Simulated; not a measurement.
# Co2I4, LDA: a self-consistent calculation at fixed positions

Program: an electronic-structure code (development build), plane waves with its own PAW datasets. The cell is a known structure type with other elements put in, at an estimated volume. It was generated, and needn't be a real material.

## Input

Lengths are in Å, energies in eV and positions fractional. Keys for the starting density, mixing and convergence are left out.

```yaml
crystal:
  lattice:
    - [7.65736915, 0.0, 0.0]
    - [0.0, 6.88943532, 0.0]
    - [0.0, 0.0, 4.02471638]
  atoms:
    - { symbol: Co, position: [0.0, 0.0, 0.0], spin: 3, spin_axis: [1.0, 0.0, 0.0] }
    - { symbol: Co, position: [0.5, 0.5, 0.5], spin: 3, spin_axis: [-0.5, 0.86602, 0.0] }
    - { symbol: I, position: [0.359, 0.27, 0.0] }
    - { symbol: I, position: [0.641, 0.73, 0.0] }
    - { symbol: I, position: [0.859, 0.23, 0.5] }
    - { symbol: I, position: [0.141, 0.77, 0.5] }
kpoints:
  mp_grid: { grid: [3, 3, 5], shift: [0.0, 0.5, 0.5] }
magnetization:
  noncollinear: true
  spin_orbit: false
scf:
  occupations: { method: gaussian, width: 0.2758 }
hamiltonian:
  pseudopotentials: { kind: paw }
  xc: lda
basis:
  ecutwfc: 420
```

## Result

- Free energy: -39546.9012 eV per cell, -6591.1502 eV per atom (its zero depends on the PAW datasets)
- Energy extrapolated to zero smearing: -39546.6891 eV per cell
- Valence electrons: 102
- k-points at the start of the run: 12
- Spin: spinor wavefunctions
- Total spin moment of the cell: about (0.0, 0.0, 0.0) μB

Electrons near each atom are the smooth valence density's integral over a sphere (radii in Å: Co 1.39, I 1.40). The spheres may overlap, only waves up to 11 Å⁻¹ are summed, and the values aren't ionic charges. The spin moments are the program's own, under a smooth weight round each atom that overlaps its neighbours', so an atom can show some of a neighbour's spin and they needn't add up to the total.

| Atom | Electrons | Spin moment (x, y, z), μB |
|---|---|---|
| Co 1 | 15.98 | 1.75, -1.01, 0.00 |
| Co 2 | 15.98 | -1.75, 1.01, 0.00 |
| I 3 | 15.00 | -0.04, 0.02, 0.00 |
| I 4 | 15.00 | -0.04, 0.02, 0.00 |
| I 5 | 15.00 | 0.04, -0.02, 0.00 |
| I 6 | 15.00 | 0.04, -0.02, 0.00 |

Long-wave Fourier components of the smooth valence density, as the integral over the cell of the density times exp(-iG·r), in electrons:

| h k l | d, Å | Re | Im |
|---|---|---|---|
| 1 1 0 | 5.122 | 34.3 | 0.00 |
| 1 -1 0 | 5.122 | 34.3 | 0.00 |
| 2 0 0 | 3.829 | 18.1 | 0.00 |
| 1 0 1 | 3.563 | -2.26 | 0.00 |
| 1 0 -1 | 3.563 | -2.26 | 0.00 |
| 0 1 1 | 3.475 | 20.9 | 0.00 |
| 0 1 -1 | 3.475 | 20.9 | 0.00 |
| 0 2 0 | 3.445 | -16.9 | 0.00 |
| 2 1 0 | 3.347 | 42.8 | 0.00 |
| 2 -1 0 | 3.347 | -42.8 | 0.00 |
| 1 1 1 | 3.164 | -32.4 | 0.00 |
| 1 1 -1 | 3.164 | -32.4 | 0.00 |
| 1 -1 1 | 3.164 | 32.4 | 0.00 |
| 1 -1 -1 | 3.164 | 32.4 | 0.00 |

This state isn't known to be the ground state.
